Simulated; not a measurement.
# HNi, r2SCAN +U: a self-consistent calculation at fixed positions

Program: an electronic-structure code (development build), plane waves with its own PAW datasets. The cell is a known structure type with other elements put in, then strained and with its atoms displaced. It was generated, and needn't be a real material.

## Input

Lengths are in Å, energies in eV and positions fractional. Keys for the starting density, mixing and convergence are left out.

```yaml
crystal:
  lattice:
    - [2.648647, -0.019499, -0.057978]
    - [-0.019499, 2.675162, -0.062286]
    - [-0.057978, -0.062286, 2.617373]
  atoms:
    - { symbol: H, position: [0.549423, 0.51604, 0.458128] }
    - { symbol: Ni, position: [0.005723, 0.025862, 0.038017] }
kpoints:
  mp_grid: { grid: [7, 7, 7], shift: [0.5, 0.0, 0.0] }
magnetization:
  spin_polarized: true
scf:
  occupations: { method: fermi_dirac, width: 0.0938 }
hamiltonian:
  pseudopotentials: { kind: paw }
  xc: r2scan
  hubbard:
    projectors: all-electron-ortho-atomic
    sites: [{ species: Ni, l: d, u: 4.84, j: 0.47 }]
basis:
  ecutwfc: 500
```

## Result

- Free energy: -5858.6977 eV per cell, -2929.3488 eV per atom (its zero depends on the PAW datasets)
- Energy extrapolated to zero smearing: -5858.6959 eV per cell
- Valence electrons: 19
- k-points at the start of the run: 172
- Spin: collinear
- Total spin moment of the cell: about 1.0 μB

Electrons near each atom are the smooth valence density's integral over a sphere (radii in Å: H 0.66, Ni 1.38). The spheres may overlap, only waves up to 11 Å⁻¹ are summed, and the values aren't ionic charges. The spin moments are the program's own, from other spheres that don't overlap.

| Atom | Electrons | Spin moment, μB |
|---|---|---|
| H 1 | 0.58 | 0.02 |
| Ni 2 | 17.28 | 0.94 |

Eigenvalues of the Hubbard occupation matrices (spin up; spin down):

- Ni 2 3d: 0.95 0.97 0.99 0.99 0.99; 0.06 0.92 0.97 0.98 0.98

Long-wave Fourier components of the smooth valence density, as the integral over the cell of the density times exp(-iG·r), in electrons:

| h k l | d, Å | Re | Im |
|---|---|---|---|
| 0 1 0 | 2.673 | 12.1 | -2.03 |
| 1 0 0 | 2.647 | 12.2 | -0.26 |
| 0 0 1 | 2.613 | 11.6 | -3.16 |
| 0 1 -1 | 1.915 | 10.4 | 0.62 |
| 1 0 -1 | 1.902 | 10.2 | 1.83 |
| 1 -1 0 | 1.896 | 10.5 | 1.20 |
| 1 1 0 | 1.865 | 10.2 | -2.12 |
| 0 1 1 | 1.826 | 9.33 | -3.75 |
| 1 0 1 | 1.819 | 9.68 | -2.63 |
| 1 1 -1 | 1.567 | 8.15 | 0.50 |
| 1 -1 1 | 1.536 | 7.86 | -0.94 |
| 1 -1 -1 | 1.533 | 7.43 | 3.03 |
| 1 1 1 | 1.474 | 6.82 | -3.26 |
| 0 2 0 | 1.336 | 6.76 | -2.25 |

This state isn't known to be the ground state.
